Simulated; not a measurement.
# SnAs, HSE06: a self-consistent calculation at fixed positions

Program: an electronic-structure code (development build), plane waves with its own PAW datasets. The cell is a known structure type with other elements put in, then strained and with its atoms displaced. It was generated, and needn't be a real material.

## Input

Lengths are in Å, energies in eV and positions fractional. Keys for the starting density, mixing and convergence are left out.

```yaml
crystal:
  lattice:
    - [0.039587, 2.800371, 2.737929]
    - [2.979358, -0.149926, 2.927442]
    - [3.017248, 3.027773, -0.187815]
  atoms:
    - { symbol: Sn, position: [0.013569, 0.013674, 0.007859] }
    - { symbol: As, position: [0.250206, 0.252444, 0.246597] }
kpoints:
  mp_grid: { grid: [4, 3, 3], shift: [0, 0, 0] }
magnetization:
  spin_polarized: false
scf:
  occupations: { method: fermi_dirac, width: 0.0638 }
hamiltonian:
  pseudopotentials: { kind: paw }
  xc: hse06
basis:
  ecutwfc: 420
```

## Result

The hybrid ran on the mesh above. Its free energy and density were then corrected to a 6×5×5 mesh, by adding the change that a PBE run showed between the two meshes.

- Free energy: -10884.5568 eV per cell, -5442.2784 eV per atom (its zero depends on the PAW datasets)
- Valence electrons: 29
- k-points at the start of the run: 19
- Spin: not polarised

Electrons near each atom are the smooth valence density's integral over a sphere (radii in Å: Sn 1.40, As 1.40). The spheres may overlap, only waves up to 11 Å⁻¹ are summed, and the values aren't ionic charges.

| Atom | Electrons |
|---|---|
| Sn 1 | 12.45 |
| As 2 | 14.33 |

Long-wave Fourier components of the smooth valence density, as its integral over the cell times exp(-iG·r), in electrons:

| h k l | d, Å | Re | Im |
|---|---|---|---|
| 0 0 1 | 3.594 | 9.53 | -11.6 |
| 0 1 0 | 3.535 | 9.02 | -11.9 |
| 1 1 1 | 3.301 | 8.51 | 8.80 |
| 1 0 0 | 3.243 | 8.63 | -11.4 |
| 0 1 1 | 2.978 | -2.01 | -1.12 |
| 1 0 1 | 2.970 | -2.00 | -1.30 |
| 1 1 0 | 2.909 | -2.05 | -1.19 |
| 0 1 -1 | 2.224 | 14.0 | -0.51 |
| 1 1 2 | 2.131 | 13.1 | -1.32 |
| 1 2 1 | 2.084 | 12.7 | -1.75 |
| 1 0 -1 | 2.078 | 12.9 | -0.36 |
| 1 -1 0 | 2.076 | 12.9 | 0.11 |
| 2 1 1 | 1.958 | 11.8 | -1.50 |
| 1 0 2 | 1.868 | 4.39 | 5.75 |

This state isn't known to be the ground state.
